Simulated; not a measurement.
# SeCu, PBE with spin-orbit coupling: a self-consistent calculation at fixed positions

Program: an electronic-structure code (development build), plane waves with its own PAW datasets. The cell is a known structure type with other elements put in, then strained and with its atoms displaced. It was generated, and needn't be a real material.

## Input

Lengths are in Å, energies in eV and positions fractional. Keys for the starting density, mixing and convergence are left out.

```yaml
crystal:
  lattice:
    - [-0.000792, 2.640253, 2.656692]
    - [2.637954, 0.008384, 2.647516]
    - [2.640705, 2.633828, 0.005633]
  atoms:
    - { symbol: Se, position: [0.493932, 0.495028, 0.530714] }
    - { symbol: Cu, position: [0.051975, 0.955572, 0.038407], spin: 1, spin_axis: [0.70803, 0.70618, 0.00151] }
kpoints:
  mp_grid: { grid: [6, 6, 6], shift: [0.0, 0.0, 0.0] }
magnetization:
  noncollinear: true
  spin_orbit: true
scf:
  occupations: { method: gaussian, width: 0.0471 }
hamiltonian:
  pseudopotentials: { kind: paw_fr }
  xc: pbe
basis:
  ecutwfc: 420
```

## Result

- Free energy: -12094.7886 eV per cell, -6047.3943 eV per atom (its zero depends on the PAW datasets)
- Energy extrapolated to zero smearing: -12094.7872 eV per cell
- Valence electrons: 35
- k-points at the start of the run: 216
- Spin: spinor wavefunctions, with every site's spin moment under 0.01 μB

Electrons near each atom are the smooth valence density's integral over a sphere (radii in Å: Se 1.40, Cu 1.40). The spheres may overlap, only waves up to 11 Å⁻¹ are summed, and the values aren't ionic charges.

| Atom | Electrons |
|---|---|
| Se 1 | 15.02 |
| Cu 2 | 18.45 |

Long-wave Fourier components of the smooth valence density, as the integral over the cell of the density times exp(-iG·r), in electrons:

| h k l | d, Å | Re | Im |
|---|---|---|---|
| 1 0 0 | 3.055 | 2.89 | -5.14 |
| 1 1 1 | 3.054 | 3.14 | -2.83 |
| 0 0 1 | 3.046 | 3.44 | -1.40 |
| 0 1 0 | 3.041 | 3.10 | 3.70 |
| 1 1 0 | 2.649 | 23.5 | 0.03 |
| 0 1 1 | 2.640 | 23.4 | -1.06 |
| 1 0 1 | 2.633 | 21.2 | -8.87 |
| 2 1 1 | 1.873 | 16.0 | -6.86 |
| 1 0 -1 | 1.871 | 17.8 | 0.74 |
| 1 2 1 | 1.869 | 18.0 | -0.77 |
| 1 1 2 | 1.865 | 16.2 | -7.70 |
| 1 -1 0 | 1.863 | 16.1 | -6.09 |
| 0 1 -1 | 1.862 | 16.4 | 6.96 |
| 2 1 0 | 1.599 | 2.59 | -4.07 |

This state isn't known to be the ground state.
